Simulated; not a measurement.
# Co2N2, PBE: a self-consistent calculation at fixed positions

Program: an electronic-structure code (development build), plane waves with its own PAW datasets. The cell is a known structure type with other elements put in, at an estimated volume. It was generated, and needn't be a real material.

## Input

Lengths are in Å, energies in eV and positions fractional. Keys for the starting density, mixing and convergence are left out.

```yaml
crystal:
  lattice:
    - [1.442725, 2.498873, 0.0]
    - [-1.442725, 2.498873, 0.0]
    - [0.0, 0.0, 4.693607]
  atoms:
    - { symbol: Co, position: [0.66667, 0.66666, 0.0] }
    - { symbol: Co, position: [0.33334, 0.33333, 0.5] }
    - { symbol: "N", position: [0.66667, 0.66666, 0.375] }
    - { symbol: "N", position: [0.33334, 0.33333, 0.875] }
kpoints:
  mp_grid: { grid: [7, 7, 4], shift: [0.0, 0.0, 0.5] }
magnetization:
  spin_polarized: false
scf:
  occupations: { method: gaussian, width: 0.0382 }
  lower_state_search: "off"
hamiltonian:
  pseudopotentials: { kind: paw }
  xc: pbe
basis:
  ecutwfc: 420
```

## Result

- Free energy: -11018.9624 eV per cell, -2754.7406 eV per atom (its zero depends on the PAW datasets)
- Energy extrapolated to zero smearing: -11018.9610 eV per cell
- Valence electrons: 44
- k-points at the start of the run: 16
- Spin: not polarised

Electrons near each atom are the smooth valence density's integral over a sphere (radii in Å: Co 1.39, N 1.02). The spheres may overlap, only waves up to 11 Å⁻¹ are summed, and the values aren't ionic charges.

| Atom | Electrons |
|---|---|
| Co 1 | 18.54 |
| Co 2 | 18.54 |
| N 3 | 5.34 |
| N 4 | 5.34 |

Long-wave Fourier components of the smooth valence density, as the integral over the cell of the density times exp(-iG·r), in electrons:

| h k l | d, Å | Re | Im |
|---|---|---|---|
| 1 1 0 | 2.499 | -14.1 | 0.00 |
| 0 1 0 | 2.499 | -14.1 | 0.00 |
| 1 0 0 | 2.499 | -14.1 | 0.00 |
| 0 0 2 | 2.347 | 21.7 | 5.31 |
| 1 1 1 | 2.206 | -2.98 | -15.0 |
| 1 1 -1 | 2.206 | 2.98 | -15.0 |
| 0 1 1 | 2.206 | 2.98 | 15.0 |
| 0 1 -1 | 2.206 | -2.98 | 15.0 |
| 1 0 1 | 2.206 | 2.98 | 15.0 |
| 1 0 -1 | 2.206 | -2.98 | 15.0 |
| 1 1 2 | 1.711 | -8.26 | -1.48 |
| 1 1 -2 | 1.711 | -8.26 | 1.48 |
| 0 1 2 | 1.711 | -8.26 | -1.48 |
| 0 1 -2 | 1.711 | -8.26 | 1.48 |

This state isn't known to be the ground state. Spin polarisation was switched off, and a magnetic state may lie much lower.
